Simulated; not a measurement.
# SrMn2As2, a composed functional: a self-consistent calculation at fixed positions

Program: an electronic-structure code (development build), plane waves with its own PAW datasets. The cell is a known structure type with other elements put in, at an estimated volume. It was generated, and needn't be a real material.

## Input

Lengths are in Å, energies in eV and positions fractional. Keys for the starting density, mixing and convergence are left out.

```yaml
crystal:
  lattice:
    - [1.929456, 3.341914, 0.0]
    - [-1.929456, 3.341914, 0.0]
    - [0.0, -2.227943, 8.177394]
  atoms:
    - { symbol: Sr, position: [0.0, 0.0, 0.0] }
    - { symbol: Mn, position: [0.2086, 0.2086, 0.6258], spin: 4.5 }
    - { symbol: Mn, position: [0.7914, 0.7914, 0.3742], spin: -4.5 }
    - { symbol: As, position: [0.40736, 0.40736, 0.22208] }
    - { symbol: As, position: [0.59264, 0.59264, 0.77792] }
kpoints:
  mp_grid: { grid: [3, 3, 1], shift: [0, 0, 0] }
magnetization:
  spin_polarized: true
scf:
  occupations: { method: fermi_dirac }
hamiltonian:
  pseudopotentials: { kind: paw }
  xc:
    exchange: hjs_pbesol
    correlation: pbesol
    exx: { coeff: 0.183, omega: 0.231 }
basis:
  ecutwfc: 420
```

## Result

The hybrid ran on the mesh above. Its free energy and density were then corrected to a 5×5×3 mesh, by adding the change that a PBEsol run showed between the two meshes.

- Free energy: -20900.3286 eV per cell, -4180.0657 eV per atom (its zero depends on the PAW datasets)
- Valence electrons: 70
- k-points at the start of the run: 4
- Spin: collinear
- Total spin moment of the cell: about 0.0 μB

Electrons near each atom are the smooth valence density's integral over a sphere (radii in Å: Sr 1.40, Mn 1.40, As 1.40). The spheres may overlap, only waves up to 11 Å⁻¹ are summed, and the values aren't ionic charges. The spin moments are the program's own, from other spheres that don't overlap.

| Atom | Electrons | Spin moment, μB |
|---|---|---|
| Sr 1 | 8.25 | 0.00 |
| Mn 2 | 14.01 | 4.11 |
| Mn 3 | 14.01 | -4.11 |
| As 4 | 14.31 | 0.11 |
| As 5 | 14.31 | -0.11 |

Long-wave Fourier components of the smooth valence density, as its integral over the cell times exp(-iG·r), in electrons:

| h k l | d, Å | Re | Im |
|---|---|---|---|
| 0 0 1 | 8.177 | -6.13 | 0.00 |
| 0 0 2 | 4.089 | -16.6 | 0.00 |
| 1 0 0 | 3.311 | -7.20 | 0.00 |
| 0 1 0 | 3.311 | -7.20 | 0.00 |
| 1 1 -1 | 3.311 | -7.23 | 0.00 |
| 1 0 -1 | 3.224 | -5.16 | 0.00 |
| 0 1 -1 | 3.224 | -5.16 | 0.00 |
| 1 1 0 | 3.224 | -5.18 | 0.00 |
| 1 0 1 | 2.934 | 1.14 | 0.00 |
| 0 1 1 | 2.934 | 1.14 | 0.00 |
| 1 1 -2 | 2.934 | 1.12 | 0.00 |
| 1 0 -2 | 2.762 | 41.5 | 0.00 |
| 0 1 -2 | 2.762 | 41.5 | 0.00 |
| 1 1 1 | 2.762 | 41.6 | 0.00 |

This state isn't known to be the ground state.
